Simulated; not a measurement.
# Si2ThMn2, r2SCAN: a self-consistent calculation at fixed positions

Program: an electronic-structure code (development build), plane waves with its own PAW datasets. The cell is strained, with displaced atoms. It was generated, and needn't be a real material.

## Input

Lengths are in Å, energies in eV and positions fractional. Keys for the starting density, mixing and convergence are left out.

```yaml
crystal:
  lattice:
    - [0.018071, 4.053374, -0.003653]
    - [4.017376, 0.018071, 0.000486]
    - [2.017088, 2.040494, -5.263393]
  atoms:
    - { symbol: Si, position: [0.336788, 0.475892, 0.273196] }
    - { symbol: Si, position: [0.659462, 0.665599, 0.737248] }
    - { symbol: Th, position: [0.024842, 0.025652, 0.937722] }
    - { symbol: Mn, position: [0.784673, 0.279376, 0.492974] }
    - { symbol: Mn, position: [0.255444, 0.804814, 0.454524] }
kpoints:
  mp_grid: { grid: [5, 5, 4], shift: [0.5, 0.5, 0.5] }
magnetization:
  spin_polarized: false
scf:
  occupations: { method: methfessel_paxton, width: 0.0776 }
  lower_state_search: "off"
hamiltonian:
  pseudopotentials: { kind: paw }
  xc: r2scan
basis:
  ecutwfc: 500
```

## Result

- Free energy: -22330.3355 eV per cell, -4466.0671 eV per atom (its zero depends on the PAW datasets)
- Energy extrapolated to zero smearing: -22330.3352 eV per cell
- Valence electrons: 50
- k-points at the start of the run: 50
- Spin: not polarised

Electrons near each atom are the smooth valence density's integral over a sphere (radii in Å: Si 1.40, Th 1.40, Mn 1.40). The spheres may overlap, only waves up to 11 Å⁻¹ are summed, and the values aren't ionic charges.

| Atom | Electrons |
|---|---|
| Si 1 | 4.32 |
| Si 2 | 3.74 |
| Th 3 | 8.54 |
| Mn 4 | 14.92 |
| Mn 5 | 15.05 |

Long-wave Fourier components of the smooth valence density, as its integral over the cell times exp(-iG·r), in electrons:

| h k l | d, Å | Re | Im |
|---|---|---|---|
| 0 0 1 | 5.262 | -19.1 | -1.22 |
| 1 0 1 | 3.785 | -2.47 | 1.23 |
| 1 0 0 | 3.780 | 5.80 | -1.18 |
| 0 1 0 | 3.753 | 4.64 | -0.04 |
| 0 1 1 | 3.753 | 4.98 | 2.00 |
| 1 1 1 | 2.866 | -14.5 | 3.86 |
| 1 -1 0 | 2.841 | -14.9 | -1.90 |
| 1 0 2 | 2.655 | 9.55 | 2.86 |
| 1 0 -1 | 2.650 | 4.26 | -1.52 |
| 0 1 -1 | 2.643 | -0.25 | -0.29 |
| 0 1 2 | 2.642 | 0.26 | 0.70 |
| 0 0 2 | 2.631 | 17.9 | 8.09 |
| 1 1 2 | 2.518 | 19.8 | 0.13 |
| 1 1 0 | 2.516 | 19.3 | -7.70 |

This state isn't known to be the ground state.
